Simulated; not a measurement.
# CoSbSr2O6, LDA +U: a self-consistent calculation at fixed positions

Program: an electronic-structure code (development build), plane waves with its own PAW datasets. The cell is a known structure type with other elements put in, at an estimated volume. It was generated, and needn't be a real material.

## Input

Lengths are in Å, energies in eV and positions fractional. Keys for the starting density, mixing and convergence are left out.

```yaml
crystal:
  lattice:
    - [0.0, 3.95670674, 3.95670674]
    - [3.95670674, 0.0, 3.95670674]
    - [3.95670674, 3.95670674, 0.0]
  atoms:
    - { symbol: Co, position: [0.0, 0.0, 0.0], spin: 4.0 }
    - { symbol: Sb, position: [0.5, 0.5, 0.5] }
    - { symbol: Sr, position: [0.25, 0.25, 0.25] }
    - { symbol: Sr, position: [0.75, 0.75, 0.75] }
    - { symbol: O, position: [0.750208081, 0.249791919, 0.249791919] }
    - { symbol: O, position: [0.249791919, 0.750208081, 0.750208081] }
    - { symbol: O, position: [0.249791919, 0.750208081, 0.249791919] }
    - { symbol: O, position: [0.750208081, 0.249791919, 0.750208081] }
    - { symbol: O, position: [0.249791919, 0.249791919, 0.750208081] }
    - { symbol: O, position: [0.750208081, 0.750208081, 0.249791919] }
kpoints:
  mp_grid: { grid: [4, 4, 4], shift: [0.0, 0.0, 0.0] }
magnetization:
  spin_polarized: true
scf:
  occupations: { method: gaussian, width: 0.0529 }
hamiltonian:
  pseudopotentials: { kind: paw }
  xc: lda
  hubbard:
    projectors: all-electron-ortho-atomic
    sites: [{ species: Co, l: d, u_eff: 3.21 }]
basis:
  ecutwfc: 420
```

## Result

- Free energy: -21621.9731 eV per cell, -2162.1973 eV per atom (its zero depends on the PAW datasets)
- Energy extrapolated to zero smearing: -21621.9731 eV per cell
- Valence electrons: 88
- k-points at the start of the run: 36 (the crystal's symmetry wasn't imposed)
- Spin: collinear
- Total spin moment of the cell: about 4.0 μB

Electrons near each atom are the smooth valence density's integral over a sphere (radii in Å: Co 1.39, Sb 1.40, Sr 1.40, O 0.95). The spheres may overlap, only waves up to 11 Å⁻¹ are summed, and the values aren't ionic charges. The spin moments are the program's own, from other spheres that don't overlap.

| Atom | Electrons | Spin moment, μB |
|---|---|---|
| Co 1 | 17.00 | 2.90 |
| Sb 2 | 14.08 | 0.03 |
| Sr 3 | 8.03 | 0.00 |
| Sr 4 | 8.03 | 0.00 |
| O 5 | 5.70 | 0.13 |
| O 6 | 5.70 | 0.13 |
| O 7 | 5.70 | 0.13 |
| O 8 | 5.70 | 0.13 |
| O 9 | 5.70 | 0.13 |
| O 10 | 5.70 | 0.13 |

Eigenvalues of the Hubbard occupation matrices (spin up; spin down):

- Co 1 3d: 0.99 0.99 1.00 1.00 1.00; 0.21 0.21 0.31 0.31 0.99

Long-wave Fourier components of the smooth valence density, as its integral over the cell times exp(-iG·r), in electrons:

| h k l | d, Å | Re | Im |
|---|---|---|---|
| 0 0 1 | 4.569 | 3.16 | 0.00 |
| 0 1 0 | 4.569 | 3.14 | 0.00 |
| 1 0 0 | 4.569 | 3.16 | 0.00 |
| 1 1 1 | 4.569 | 3.16 | 0.00 |
| 0 1 1 | 3.957 | 22.4 | 0.00 |
| 1 0 1 | 3.957 | 22.4 | 0.00 |
| 1 1 0 | 3.957 | 22.4 | 0.00 |
| 0 1 -1 | 2.798 | 19.9 | 0.00 |
| 1 0 -1 | 2.798 | 20.0 | 0.00 |
| 1 1 2 | 2.798 | 20.0 | 0.00 |
| 1 2 1 | 2.798 | 19.9 | 0.00 |
| 1 -1 0 | 2.798 | 19.9 | 0.00 |
| 2 1 1 | 2.798 | 20.0 | 0.00 |
| 0 1 2 | 2.386 | 3.67 | 0.00 |

This state isn't known to be the ground state.
